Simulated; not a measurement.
# Er2Al4, PBE +U: a self-consistent calculation at fixed positions

Program: an electronic-structure code (development build), plane waves with its own PAW datasets. The cell is a known structure type with other elements put in, at an estimated volume. It was generated, and needn't be a real material.

## Input

Lengths are in Å, energies in eV and positions fractional. Keys for the starting density, mixing and convergence are left out.

```yaml
crystal:
  lattice:
    - [0.0, 5.91043352, 5.91043352]
    - [2.95521676, 0.0, 2.95521676]
    - [2.95521676, 2.95521676, 0.0]
  atoms:
    - { symbol: Er, position: [0.0, 0.0, 0.0], spin: 3.0 }
    - { symbol: Er, position: [0.5, 0.0, 0.0], spin: 3.0 }
    - { symbol: Al, position: [0.125, 0.25, 0.25] }
    - { symbol: Al, position: [0.625, 0.25, 0.25] }
    - { symbol: Al, position: [0.375, 0.75, 0.75] }
    - { symbol: Al, position: [0.875, 0.75, 0.75] }
kpoints:
  mp_grid: { grid: [3, 5, 5], shift: [0.0, 0.5, 0.5] }
magnetization:
  spin_polarized: true
scf:
  occupations: { method: fermi_dirac }
  lower_state_search: full
hamiltonian:
  pseudopotentials: { kind: paw }
  xc: pbe
  hubbard:
    projectors: all-electron-ortho-atomic
    sites: [{ species: Er, l: f, u_eff: 5.88 }]
basis:
  ecutwfc: 420
```

## Result

- Free energy: -26317.2108 eV per cell, -4386.2018 eV per atom (its zero depends on the PAW datasets)
- Energy extrapolated to zero smearing: -26317.1579 eV per cell
- Valence electrons: 56
- k-points at the start of the run: 38 (the crystal's symmetry wasn't imposed)
- Spin: collinear
- Total spin moment of the cell: about 0.0 μB

Electrons near each atom are the smooth valence density's integral over a sphere (radii in Å: Er 1.40, Al 1.40). The spheres may overlap, only waves up to 11 Å⁻¹ are summed, and the values aren't ionic charges. The spin moments are the program's own, from other spheres that don't overlap.

| Atom | Electrons | Spin moment, μB |
|---|---|---|
| Er 1 | 20.63 | -3.01 |
| Er 2 | 20.63 | 3.01 |
| Al 3 | 2.55 | 0.00 |
| Al 4 | 2.55 | 0.00 |
| Al 5 | 2.55 | 0.00 |
| Al 6 | 2.55 | 0.00 |

Long-wave Fourier components of the smooth valence density, as its integral over the cell times exp(-iG·r), in electrons:

| h k l | d, Å | Re | Im |
|---|---|---|---|
| 0 0 1 | 3.412 | 31.1 | 0.00 |
| 0 1 0 | 3.412 | 31.1 | 0.00 |
| 2 0 0 | 3.412 | 31.1 | 0.00 |
| 2 1 1 | 3.412 | 31.1 | 0.00 |
| 0 1 1 | 2.955 | 26.6 | 0.00 |
| 2 0 1 | 2.955 | 26.6 | 0.00 |
| 2 1 0 | 2.955 | 26.6 | 0.00 |
| 0 1 -1 | 2.090 | 20.7 | 0.00 |
| 2 0 -1 | 2.090 | 20.7 | 0.00 |
| 2 1 2 | 2.090 | 20.7 | 0.00 |
| 2 2 1 | 2.090 | 20.7 | 0.00 |
| 2 -1 0 | 2.090 | 20.7 | 0.00 |
| 4 1 1 | 2.090 | 20.7 | 0.00 |
| 0 1 2 | 1.782 | 17.2 | 0.00 |

This state isn't known to be the ground state. An open f shell has many self-consistent states, and a run often ends in a higher one.
